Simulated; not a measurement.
# N4W3, a composed functional: a self-consistent calculation at fixed positions

Program: an electronic-structure code (development build), plane waves with its own PAW datasets. The cell matches entry 1542200 of the Crystallography Open Database, at 1.001 times its volume per atom.

## Input

Lengths are in Å, energies in eV and positions fractional. Keys for the starting density, mixing and convergence are left out.

```yaml
crystal:
  lattice:
    - [4.12394523, 0.0, 0.0]
    - [0.0, 4.12394523, 0.0]
    - [0.0, 0.0, 4.12394523]
  atoms:
    - { symbol: "N", position: [0.5, 0.5, 0.5] }
    - { symbol: "N", position: [0.5, 0.0, 0.0] }
    - { symbol: "N", position: [0.0, 0.5, 0.0] }
    - { symbol: "N", position: [0.0, 0.0, 0.5] }
    - { symbol: W, position: [0.5, 0.5, 0.0] }
    - { symbol: W, position: [0.0, 0.5, 0.5] }
    - { symbol: W, position: [0.5, 0.0, 0.5] }
kpoints:
  mp_grid: { grid: [5, 5, 5], shift: [0.5, 0.5, 0.5] }
magnetization:
  spin_polarized: false
scf:
  occupations: { method: fermi_dirac }
  lower_state_search: "off"
hamiltonian:
  pseudopotentials: { kind: paw }
  xc:
    exchange: { pbe: { weight: 1.0, kappa: 0.71, mu: 0.27 } }
    correlation: lyp
basis:
  ecutwfc: 420
```

## Result

- Free energy: -32863.4224 eV per cell, -4694.7746 eV per atom (its zero depends on the PAW datasets)
- Energy extrapolated to zero smearing: -32863.3555 eV per cell
- Valence electrons: 62
- k-points at the start of the run: 10
- Spin: not polarised

Electrons near each atom are the smooth valence density's integral over a sphere (radii in Å: N 1.02, W 1.40). The spheres may overlap, only waves up to 11 Å⁻¹ are summed, and the values aren't ionic charges.

| Atom | Electrons |
|---|---|
| N 1 | 5.50 |
| N 2 | 5.17 |
| N 3 | 5.17 |
| N 4 | 5.17 |
| W 5 | 13.24 |
| W 6 | 13.24 |
| W 7 | 13.24 |

Long-wave Fourier components of the smooth valence density, as its integral over the cell times exp(-iG·r), in electrons:

| h k l | d, Å | Re | Im |
|---|---|---|---|
| 0 0 1 | 4.124 | -9.48 | 0.00 |
| 0 1 0 | 4.124 | -9.48 | 0.00 |
| 1 0 0 | 4.124 | -9.48 | 0.00 |
| 0 1 1 | 2.916 | -7.06 | 0.00 |
| 0 1 -1 | 2.916 | -7.06 | 0.00 |
| 1 0 1 | 2.916 | -7.06 | 0.00 |
| 1 0 -1 | 2.916 | -7.06 | 0.00 |
| 1 1 0 | 2.916 | -7.06 | 0.00 |
| 1 -1 0 | 2.916 | -7.06 | 0.00 |
| 1 1 1 | 2.381 | 5.17 | 0.00 |
| 1 1 -1 | 2.381 | 5.17 | 0.00 |
| 1 -1 1 | 2.381 | 5.17 | 0.00 |
| 1 -1 -1 | 2.381 | 5.17 | 0.00 |
| 0 0 2 | 2.062 | 21.5 | 0.00 |

This state isn't known to be the ground state.
